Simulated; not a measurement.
# Ba3In2O6, r2SCAN: a self-consistent calculation at fixed positions

Program: an electronic-structure code (development build), plane waves with its own PAW datasets. The cell matches entry 2002418 of the Crystallography Open Database, at 0.971 times its volume per atom.

## Input

Lengths are in Å, energies in eV and positions fractional. Keys for the starting density, mixing and convergence are left out.

```yaml
crystal:
  lattice:
    - [0.0, 4.146516, 0.0]
    - [4.146516, 0.0, 0.0]
    - [2.073258, 2.073258, -10.747626]
  atoms:
    - { symbol: Ba, position: [0.5, 0.5, 0.0] }
    - { symbol: Ba, position: [0.3167, 0.3167, 0.3666] }
    - { symbol: Ba, position: [0.6833, 0.6833, 0.6334] }
    - { symbol: In, position: [0.1019, 0.1019, 0.7962] }
    - { symbol: In, position: [0.8981, 0.8981, 0.2038] }
    - { symbol: O, position: [0.584, 0.084, 0.832] }
    - { symbol: O, position: [0.084, 0.584, 0.832] }
    - { symbol: O, position: [0.416, 0.916, 0.168] }
    - { symbol: O, position: [0.916, 0.416, 0.168] }
    - { symbol: O, position: [0.2, 0.2, 0.6] }
    - { symbol: O, position: [0.8, 0.8, 0.4] }
kpoints:
  mp_grid: { grid: [5, 5, 2], shift: [0.5, 0.5, 0.0] }
magnetization:
  spin_polarized: false
scf:
  occupations: { method: gaussian, width: 0.1984 }
  lower_state_search: "off"
hamiltonian:
  pseudopotentials: { kind: paw }
  xc: r2scan
basis:
  ecutwfc: 500
```

## Result

- Free energy: -32539.3671 eV per cell, -2958.1243 eV per atom (its zero depends on the PAW datasets)
- Energy extrapolated to zero smearing: -32539.3671 eV per cell
- Valence electrons: 92
- k-points at the start of the run: 18
- Spin: not polarised

Electrons near each atom are the smooth valence density's integral over a sphere (radii in Å: Ba 1.40, In 1.40, O 0.95). The spheres may overlap, only waves up to 11 Å⁻¹ are summed, and the values aren't ionic charges.

| Atom | Electrons |
|---|---|
| Ba 1 | 7.43 |
| Ba 2 | 7.39 |
| Ba 3 | 7.39 |
| In 4 | 11.78 |
| In 5 | 11.78 |
| O 6 | 5.72 |
| O 7 | 5.72 |
| O 8 | 5.72 |
| O 9 | 5.72 |
| O 10 | 5.65 |
| O 11 | 5.65 |

Long-wave Fourier components of the smooth valence density, as its integral over the cell times exp(-iG·r), in electrons:

| h k l | d, Å | Re | Im |
|---|---|---|---|
| 0 0 1 | 10.748 | 6.05 | 0.00 |
| 0 0 2 | 5.374 | -20.4 | 0.00 |
| 0 1 0 | 4.072 | 8.27 | 0.00 |
| 0 1 1 | 4.072 | 8.27 | 0.00 |
| 1 0 0 | 4.072 | 8.27 | 0.00 |
| 1 0 1 | 4.072 | 8.27 | 0.00 |
| 0 1 2 | 3.589 | -10.1 | 0.00 |
| 0 1 -1 | 3.589 | -10.1 | 0.00 |
| 1 0 2 | 3.589 | -10.1 | 0.00 |
| 1 0 -1 | 3.589 | -10.1 | 0.00 |
| 0 0 3 | 3.583 | -18.3 | 0.00 |
| 0 1 3 | 2.985 | -15.1 | 0.00 |
| 0 1 -2 | 2.985 | -15.1 | 0.00 |
| 1 0 3 | 2.985 | -15.1 | 0.00 |

This state isn't known to be the ground state.
